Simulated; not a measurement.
# Ni2Tl2Sr, PBE: a self-consistent calculation at fixed positions

Program: an electronic-structure code (development build), plane waves with its own PAW datasets. The cell is a known structure type with other elements put in, at an estimated volume. It was generated, and needn't be a real material.

## Input

Lengths are in Å, energies in eV and positions fractional. Keys for the starting density, mixing and convergence are left out.

```yaml
crystal:
  lattice:
    - [4.56594, 0.0, 0.0]
    - [-2.28297, 3.954221, 0.0]
    - [0.0, 0.0, 7.606662]
  atoms:
    - { symbol: Ni, position: [0.3333, 0.6667, 0.6286] }
    - { symbol: Ni, position: [0.6667, 0.3333, 0.3714] }
    - { symbol: Tl, position: [0.3333, 0.6667, 0.2571] }
    - { symbol: Tl, position: [0.6667, 0.3333, 0.7429] }
    - { symbol: Sr, position: [0.0, 0.0, 0.0] }
kpoints:
  mp_grid: { grid: [5, 5, 3], shift: [0.0, 0.0, 0.5] }
magnetization:
  spin_polarized: false
scf:
  occupations: { method: fermi_dirac }
  lower_state_search: "off"
hamiltonian:
  pseudopotentials: { kind: paw }
  xc: pbe
basis:
  ecutwfc: 420
```

## Result

- Free energy: -38110.4137 eV per cell, -7622.0827 eV per atom (its zero depends on the PAW datasets)
- Energy extrapolated to zero smearing: -38110.3546 eV per cell
- Valence electrons: 72
- k-points at the start of the run: 24
- Spin: not polarised

Electrons near each atom are the smooth valence density's integral over a sphere (radii in Å: Ni 1.38, Tl 1.40, Sr 1.40). The spheres may overlap, only waves up to 11 Å⁻¹ are summed, and the values aren't ionic charges.

| Atom | Electrons |
|---|---|
| Ni 1 | 17.17 |
| Ni 2 | 17.17 |
| Tl 3 | 11.35 |
| Tl 4 | 11.35 |
| Sr 5 | 8.04 |

Long-wave Fourier components of the smooth valence density, as its integral over the cell times exp(-iG·r), in electrons:

| h k l | d, Å | Re | Im |
|---|---|---|---|
| 0 0 1 | 7.607 | -16.2 | 0.00 |
| 0 1 0 | 3.954 | -17.9 | 0.00 |
| 1 0 0 | 3.954 | -17.9 | 0.00 |
| 1 -1 0 | 3.954 | -18.0 | 0.00 |
| 0 0 2 | 3.803 | -12.6 | 0.00 |
| 0 1 1 | 3.509 | 11.3 | 0.00 |
| 0 1 -1 | 3.509 | 20.1 | 0.00 |
| 1 0 1 | 3.509 | 20.1 | 0.00 |
| 1 0 -1 | 3.509 | 11.3 | 0.00 |
| 1 -1 1 | 3.509 | 11.4 | 0.00 |
| 1 -1 -1 | 3.509 | 20.1 | 0.00 |
| 0 1 2 | 2.741 | 32.5 | 0.00 |
| 0 1 -2 | 2.741 | -10.6 | 0.00 |
| 1 0 2 | 2.741 | -10.6 | 0.00 |

This state isn't known to be the ground state.
